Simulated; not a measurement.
# WSb6, a composed functional: a self-consistent calculation at fixed positions

Program: an electronic-structure code (development build), plane waves with its own PAW datasets. The cell is a known structure type with other elements put in, at an estimated volume. It was generated, and needn't be a real material.

## Input

Lengths are in Å, energies in eV and positions fractional. Keys for the starting density, mixing and convergence are left out.

```yaml
crystal:
  lattice:
    - [3.149331, 5.454799, 0.0]
    - [-3.149331, 5.454799, 0.0]
    - [-3.149331, 1.818263, 5.752392]
  atoms:
    - { symbol: W, position: [0.0, 0.0, 0.0] }
    - { symbol: Sb, position: [0.375, 0.84, 0.24] }
    - { symbol: Sb, position: [0.785, 0.135, 0.24] }
    - { symbol: Sb, position: [0.08, 0.545, 0.24] }
    - { symbol: Sb, position: [0.625, 0.16, 0.76] }
    - { symbol: Sb, position: [0.215, 0.865, 0.76] }
    - { symbol: Sb, position: [0.92, 0.455, 0.76] }
kpoints:
  mp_grid: { grid: [2, 3, 2], shift: [0, 0, 0] }
magnetization:
  spin_polarized: false
scf:
  occupations: { method: fermi_dirac, width: 0.0405 }
hamiltonian:
  pseudopotentials: { kind: paw }
  xc: { preset: r2scan0, exx: 0.249 }
basis:
  ecutwfc: 500
```

## Result

The hybrid ran on the mesh above. Its free energy and density were then corrected to a 4×4×3 mesh, by adding the change that an r2SCAN run showed between the two meshes.

- Free energy: -49376.5773 eV per cell, -7053.7968 eV per atom (its zero depends on the PAW datasets)
- Valence electrons: 104
- k-points at the start of the run: 8
- Spin: not polarised

Electrons near each atom are the smooth valence density's integral over a sphere (radii in Å: W 1.40, Sb 1.40). The spheres may overlap, only waves up to 11 Å⁻¹ are summed, and the values aren't ionic charges.

| Atom | Electrons |
|---|---|
| W 1 | 14.15 |
| Sb 2 | 13.23 |
| Sb 3 | 13.22 |
| Sb 4 | 13.22 |
| Sb 5 | 13.23 |
| Sb 6 | 13.22 |
| Sb 7 | 13.22 |

Long-wave Fourier components of the smooth valence density, as its integral over the cell times exp(-iG·r), in electrons:

| h k l | d, Å | Re | Im |
|---|---|---|---|
| 0 0 1 | 5.752 | 16.4 | 0.00 |
| 0 1 1 | 5.201 | 20.7 | 0.00 |
| 1 1 0 | 5.201 | 20.6 | 0.00 |
| 1 0 0 | 5.201 | 20.7 | 0.00 |
| 0 1 0 | 4.611 | 16.2 | 0.00 |
| 1 0 -1 | 4.611 | 16.2 | 0.00 |
| 1 1 1 | 4.611 | 16.2 | 0.00 |
| 0 1 2 | 3.384 | 4.97 | 0.00 |
| 1 0 1 | 3.384 | 4.96 | 0.00 |
| 1 1 -1 | 3.384 | 4.97 | 0.00 |
| 1 2 1 | 3.149 | -17.7 | 0.00 |
| 1 -1 -1 | 3.149 | -17.7 | 0.00 |
| 2 1 0 | 3.149 | -17.8 | 0.00 |
| 0 1 -1 | 2.917 | 1.17 | 0.00 |

This state isn't known to be the ground state.
